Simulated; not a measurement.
# Fe2PrSiB, PBE: a self-consistent calculation at fixed positions

Program: an electronic-structure code (development build), plane waves with its own PAW datasets. The cell is a crystal's, with a point defect. It was generated, and needn't be a real material.

## Input

Lengths are in Å, energies in eV and positions fractional. Keys for the starting density, mixing and convergence are left out.

```yaml
crystal:
  lattice:
    - [-0.12013, 3.789669, -0.140079]
    - [3.947142, -0.12013, 0.003373]
    - [1.909123, 2.01682, -5.324]
  atoms:
    - { symbol: Fe, position: [0.732963, 0.222892, 0.501499] }
    - { symbol: Fe, position: [0.272411, 0.757967, 0.49808] }
    - { symbol: Pr, position: [0.022351, 0.992705, 0.993078] }
    - { symbol: Si, position: [0.393277, 0.359237, 0.260603] }
    - { symbol: B, position: [0.620726, 0.600388, 0.771341] }
kpoints:
  mp_grid: { grid: [5, 5, 4], shift: [0.0, 0.0, 0.0] }
magnetization:
  spin_polarized: false
scf:
  occupations: { method: fermi_dirac }
  lower_state_search: "off"
hamiltonian:
  pseudopotentials: { kind: paw }
  xc: pbe
basis:
  ecutwfc: 420
```

## Result

- Free energy: -16687.5597 eV per cell, -3337.5119 eV per atom (its zero depends on the PAW datasets)
- Energy extrapolated to zero smearing: -16687.3023 eV per cell
- Valence electrons: 52
- k-points at the start of the run: 51
- Spin: not polarised

Electrons near each atom are the smooth valence density's integral over a sphere (radii in Å: Fe 1.40, Pr 1.40, Si 1.40, B 1.15). The spheres may overlap, only waves up to 11 Å⁻¹ are summed, and the values aren't ionic charges.

| Atom | Electrons |
|---|---|
| Fe 1 | 15.85 |
| Fe 2 | 15.80 |
| Pr 3 | 10.42 |
| Si 4 | 3.80 |
| B 5 | 2.46 |

Long-wave Fourier components of the smooth valence density, as its integral over the cell times exp(-iG·r), in electrons:

| h k l | d, Å | Re | Im |
|---|---|---|---|
| 0 0 1 | 5.245 | -18.8 | 0.00 |
| 0 1 1 | 3.692 | 2.14 | 0.40 |
| 0 1 0 | 3.688 | 7.45 | 0.19 |
| 1 0 1 | 3.638 | 7.60 | -0.43 |
| 1 0 0 | 3.475 | 1.19 | -0.72 |
| 1 -1 0 | 2.816 | -15.0 | 0.40 |
| 1 0 2 | 2.663 | 3.60 | -0.82 |
| 1 1 1 | 2.646 | -14.3 | -1.15 |
| 0 0 2 | 2.623 | 23.6 | 0.95 |
| 0 1 2 | 2.618 | 7.45 | 0.32 |
| 0 1 -1 | 2.614 | 2.94 | 0.44 |
| 1 -1 1 | 2.537 | 24.6 | -1.73 |
| 1 0 -1 | 2.479 | 7.52 | -0.42 |
| 1 -1 -1 | 2.429 | 23.6 | -2.83 |

This state isn't known to be the ground state.
